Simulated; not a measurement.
# FCu, r2SCAN +U with spin-orbit coupling: a self-consistent calculation at fixed positions

Program: an electronic-structure code (development build), plane waves with its own PAW datasets. The cell is a known structure type with other elements put in, then strained and with its atoms displaced. It was generated, and needn't be a real material.

## Input

Lengths are in Å, energies in eV and positions fractional. Keys for the starting density, mixing and convergence are left out.

```yaml
crystal:
  lattice:
    - [-0.117224, 2.389823, 2.366189]
    - [2.350218, -0.059652, 2.308618]
    - [2.31186, 2.293894, -0.021294]
  atoms:
    - { symbol: F, position: [0.249532, 0.17258, 0.354926] }
    - { symbol: Cu, position: [0.930928, 0.980255, 0.116374], spin: 1, spin_axis: [0.70984, 0.70433, -0.00654] }
kpoints:
  mp_grid: { grid: [6, 7, 7], shift: [0.5, 0.5, 0.5] }
magnetization:
  noncollinear: true
  spin_orbit: true
scf:
  occupations: { method: fermi_dirac, width: 0.0231 }
hamiltonian:
  pseudopotentials: { kind: paw_fr }
  xc: r2scan
  hubbard:
    projectors: all-electron-ortho-atomic
    sites: [{ species: Cu, l: d, u_eff: 4.36 }]
basis:
  ecutwfc: 500
```

## Result

- Free energy: -7438.0035 eV per cell, -3719.0018 eV per atom (its zero depends on the PAW datasets)
- Energy extrapolated to zero smearing: -7438.0035 eV per cell
- Valence electrons: 26
- k-points at the start of the run: 294
- Spin: spinor wavefunctions, with every site's spin moment under 0.01 μB

Electrons near each atom are the smooth valence density's integral over a sphere (radii in Å: F 0.96, Cu 1.40). The spheres may overlap, only waves up to 11 Å⁻¹ are summed, and the values aren't ionic charges.

| Atom | Electrons |
|---|---|
| F 1 | 6.76 |
| Cu 2 | 18.53 |

Eigenvalues of the Hubbard occupation matrices (spin and orbital together):

- Cu 2 3d: 0.98 0.98 0.99 0.99 0.99 0.99 1.00 1.00 1.00 1.00

Long-wave Fourier components of the smooth valence density, as its integral over the cell times exp(-iG·r), in electrons:

| h k l | d, Å | Re | Im |
|---|---|---|---|
| 1 0 0 | 2.839 | 13.0 | 0.72 |
| 0 1 0 | 2.749 | 16.4 | -2.86 |
| 0 0 1 | 2.692 | 7.23 | -13.4 |
| 1 1 1 | 2.660 | 14.5 | 2.63 |
| 0 1 1 | 2.385 | 6.08 | -6.65 |
| 1 0 1 | 2.368 | 8.73 | -0.94 |
| 1 1 0 | 2.347 | 6.87 | 4.68 |
| 1 -1 0 | 1.738 | 12.8 | 1.60 |
| 1 0 -1 | 1.701 | 6.53 | 11.3 |
| 2 1 1 | 1.678 | 12.8 | 2.05 |
| 0 1 -1 | 1.655 | 7.70 | 10.2 |
| 1 2 1 | 1.646 | 12.6 | 0.48 |
| 1 1 2 | 1.628 | 7.99 | -9.80 |
| 1 -1 -1 | 1.477 | 3.90 | 9.98 |

This state isn't known to be the ground state.
